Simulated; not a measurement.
# YBaFe2O5, PBE: a self-consistent calculation at fixed positions

Program: an electronic-structure code (development build), plane waves with its own PAW datasets. The cell matches entry 4313215 of the Crystallography Open Database, at 1.004 times its volume per atom.

## Input

Lengths are in Å, energies in eV and positions fractional. Keys for the starting density, mixing and convergence are left out.

```yaml
crystal:
  lattice:
    - [3.937185, 0.0, 0.0]
    - [0.0, 3.922525, 0.0]
    - [0.0, 0.0, 7.578588]
  atoms:
    - { symbol: "Y", position: [0.0, 0.0, 0.5] }
    - { symbol: Ba, position: [0.0, 0.0, 0.0] }
    - { symbol: Fe, position: [0.5, 0.5, 0.26414] }
    - { symbol: Fe, position: [0.5, 0.5, 0.73586] }
    - { symbol: O, position: [0.5, 0.5, 0.0] }
    - { symbol: O, position: [0.5, 0.0, 0.314] }
    - { symbol: O, position: [0.5, 0.0, 0.686] }
    - { symbol: O, position: [0.0, 0.5, 0.3125] }
    - { symbol: O, position: [0.0, 0.5, 0.6875] }
kpoints:
  mp_grid: { grid: [5, 5, 3], shift: [0.0, 0.5, 0.5] }
magnetization:
  spin_polarized: false
scf:
  occupations: { method: fermi_dirac }
  lower_state_search: "off"
hamiltonian:
  pseudopotentials: { kind: paw }
  xc: pbe
basis:
  ecutwfc: 420
```

## Result

- Free energy: -21602.0011 eV per cell, -2400.2223 eV per atom (its zero depends on the PAW datasets)
- Energy extrapolated to zero smearing: -21601.8045 eV per cell
- Valence electrons: 83
- k-points at the start of the run: 18
- Spin: not polarised

Electrons near each atom are the smooth valence density's integral over a sphere (radii in Å: Y 1.40, Ba 1.40, Fe 1.40, O 0.95). The spheres may overlap, only waves up to 11 Å⁻¹ are summed, and the values aren't ionic charges.

| Atom | Electrons |
|---|---|
| Y 1 | 8.87 |
| Ba 2 | 7.38 |
| Fe 3 | 16.06 |
| Fe 4 | 16.06 |
| O 5 | 5.62 |
| O 6 | 5.66 |
| O 7 | 5.66 |
| O 8 | 5.66 |
| O 9 | 5.66 |

Long-wave Fourier components of the smooth valence density, as the integral over the cell of the density times exp(-iG·r), in electrons:

| h k l | d, Å | Re | Im |
|---|---|---|---|
| 0 0 1 | 7.579 | -7.10 | 0.00 |
| 1 0 0 | 3.937 | -18.9 | 0.00 |
| 0 1 0 | 3.922 | -18.9 | 0.00 |
| 0 0 2 | 3.789 | -22.5 | 0.00 |
| 1 0 1 | 3.494 | -4.41 | 0.00 |
| 1 0 -1 | 3.494 | -4.41 | 0.00 |
| 0 1 1 | 3.484 | -4.58 | 0.00 |
| 0 1 -1 | 3.484 | -4.58 | 0.00 |
| 1 1 0 | 2.779 | 16.6 | 0.00 |
| 1 -1 0 | 2.779 | 16.6 | 0.00 |
| 1 0 2 | 2.730 | 24.3 | 0.00 |
| 1 0 -2 | 2.730 | 24.3 | 0.00 |
| 0 1 2 | 2.725 | 24.5 | 0.00 |
| 0 1 -2 | 2.725 | 24.5 | 0.00 |

This state isn't known to be the ground state. Spin polarisation was switched off, and a magnetic state may lie much lower.
